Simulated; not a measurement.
# P2Ir4, PBE0: a self-consistent calculation at fixed positions

Program: an electronic-structure code (development build), plane waves with its own PAW datasets. The cell is a known structure type with other elements put in, at an estimated volume. It was generated, and needn't be a real material.

## Input

Lengths are in Å, energies in eV and positions fractional. Keys for the starting density, mixing and convergence are left out.

```yaml
crystal:
  lattice:
    - [0.0, 3.54924054, 3.54924054]
    - [3.54924054, 0.0, 3.54924054]
    - [3.54924054, 3.54924054, 0.0]
  atoms:
    - { symbol: P, position: [0.0, 0.0, 0.0], spin: 0.0 }
    - { symbol: P, position: [0.25, 0.25, 0.25], spin: 0.0 }
    - { symbol: Ir, position: [0.625, 0.625, 0.625], spin: 1.0 }
    - { symbol: Ir, position: [0.125, 0.625, 0.625], spin: -1.0 }
    - { symbol: Ir, position: [0.625, 0.625, 0.125], spin: 1.0 }
    - { symbol: Ir, position: [0.625, 0.125, 0.625], spin: -1.0 }
kpoints:
  mp_grid: { grid: [5, 5, 5], shift: [0, 0, 0] }
magnetization:
  spin_polarized: true
scf:
  occupations: { method: fermi_dirac }
hamiltonian:
  pseudopotentials: { kind: paw }
  xc: pbe0
basis:
  ecutwfc: 420
```

## Result

- Free energy: -49242.3308 eV per cell, -8207.0551 eV per atom (its zero depends on the PAW datasets)
- Energy extrapolated to zero smearing: -49242.3097 eV per cell
- Valence electrons: 78
- k-points at the start of the run: 27
- Spin: collinear
- Total spin moment of the cell: about 0.4 μB

Electrons near each atom are the smooth valence density's integral over a sphere (radii in Å: P 1.39, Ir 1.40). The spheres may overlap, only waves up to 11 Å⁻¹ are summed, and the values aren't ionic charges. The spin moments are the program's own, from other spheres that don't overlap.

| Atom | Electrons | Spin moment, μB |
|---|---|---|
| P 1 | 4.09 | -0.03 |
| P 2 | 4.09 | -0.03 |
| Ir 3 | 16.48 | 0.11 |
| Ir 4 | 16.48 | 0.11 |
| Ir 5 | 16.48 | 0.11 |
| Ir 6 | 16.48 | 0.11 |

Long-wave Fourier components of the smooth valence density, as its integral over the cell times exp(-iG·r), in electrons:

| h k l | d, Å | Re | Im |
|---|---|---|---|
| 0 1 0 | 4.098 | -15.1 | 15.1 |
| 1 0 0 | 4.098 | -15.1 | 15.1 |
| 1 1 1 | 4.098 | -15.1 | -15.1 |
| 0 0 1 | 4.098 | -15.1 | 15.1 |
| 1 1 2 | 2.510 | 1.84 | 0.00 |
| 1 2 1 | 2.510 | 1.84 | 0.00 |
| 1 -1 0 | 2.510 | 1.84 | 0.00 |
| 2 1 1 | 2.510 | 1.84 | 0.00 |
| 0 1 -1 | 2.510 | 1.84 | 0.00 |
| 1 0 -1 | 2.510 | 1.84 | 0.00 |
| 0 2 1 | 2.140 | 9.53 | 9.53 |
| 2 0 1 | 2.140 | 9.53 | 9.53 |
| 0 1 2 | 2.140 | 9.53 | 9.53 |
| 1 0 2 | 2.140 | 9.53 | 9.53 |

This state isn't known to be the ground state.
